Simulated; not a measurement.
# ZnP2K3Sr, a composed functional: a self-consistent calculation at fixed positions

Program: an electronic-structure code (development build), plane waves with its own PAW datasets. The cell is a crystal's, with a point defect. It was generated, and needn't be a real material.

## Input

Lengths are in Å, energies in eV and positions fractional. Keys for the starting density, mixing and convergence are left out.

```yaml
crystal:
  lattice:
    - [5.580302, 0.007218, -0.083529]
    - [-2.7839, 4.900185, -0.00215]
    - [-0.132473, -3.347083, 8.711619]
  atoms:
    - { symbol: Zn, position: [0.993207, 0.990073, 0.999493] }
    - { symbol: P, position: [0.109502, 0.177721, 0.253954] }
    - { symbol: P, position: [0.933243, 0.821656, 0.745258] }
    - { symbol: K, position: [0.380992, 0.769241, 0.166883] }
    - { symbol: K, position: [0.600832, 0.225348, 0.825114] }
    - { symbol: Sr, position: [0.183866, 0.403454, 0.600025] }
    - { symbol: K, position: [0.797669, 0.581266, 0.364046] }
kpoints:
  mp_grid: { grid: [4, 4, 2], shift: [0.5, 0.0, 0.5] }
magnetization:
  spin_polarized: false
scf:
  occupations: { method: gaussian, width: 0.0264 }
  lower_state_search: "off"
hamiltonian:
  pseudopotentials: { kind: paw }
  xc: { exchange: { b88: 0.84, rpbe: 0.16 }, correlation: lyp }
basis:
  ecutwfc: 420
```

## Result

- Free energy: -13036.7103 eV per cell, -1862.3872 eV per atom (its zero depends on the PAW datasets)
- Energy extrapolated to zero smearing: -13036.7095 eV per cell
- Valence electrons: 59
- k-points at the start of the run: 16
- Spin: not polarised

Electrons near each atom are the smooth valence density's integral over a sphere (radii in Å: Zn 1.40, P 1.39, K 1.40, Sr 1.40). The spheres may overlap, only waves up to 11 Å⁻¹ are summed, and the values aren't ionic charges.

| Atom | Electrons |
|---|---|
| Zn 1 | 11.47 |
| P 2 | 4.49 |
| P 3 | 4.44 |
| K 4 | 7.85 |
| K 5 | 7.86 |
| Sr 6 | 7.98 |
| K 7 | 7.86 |

Long-wave Fourier components of the smooth valence density, as its integral over the cell times exp(-iG·r), in electrons:

| h k l | d, Å | Re | Im |
|---|---|---|---|
| 0 0 1 | 8.678 | 6.39 | -0.81 |
| 0 1 -1 | 4.834 | 9.34 | 0.53 |
| 1 -1 0 | 4.777 | 8.94 | -1.35 |
| 1 0 0 | 4.742 | 10.5 | -0.75 |
| 1 0 -1 | 4.600 | 4.30 | 0.68 |
| 0 1 0 | 4.562 | 3.69 | 0.12 |
| 1 -1 1 | 4.515 | 6.18 | -1.74 |
| 0 0 2 | 4.339 | -2.81 | 0.00 |
| 0 1 -2 | 3.950 | 0.95 | 0.10 |
| 1 -1 -1 | 3.918 | 0.85 | -0.40 |
| 1 0 1 | 3.828 | -0.45 | 0.49 |
| 1 0 -2 | 3.613 | 26.6 | -0.88 |
| 0 1 1 | 3.538 | 26.1 | 2.87 |
| 1 -1 2 | 3.517 | 26.6 | 4.09 |

This state isn't known to be the ground state.
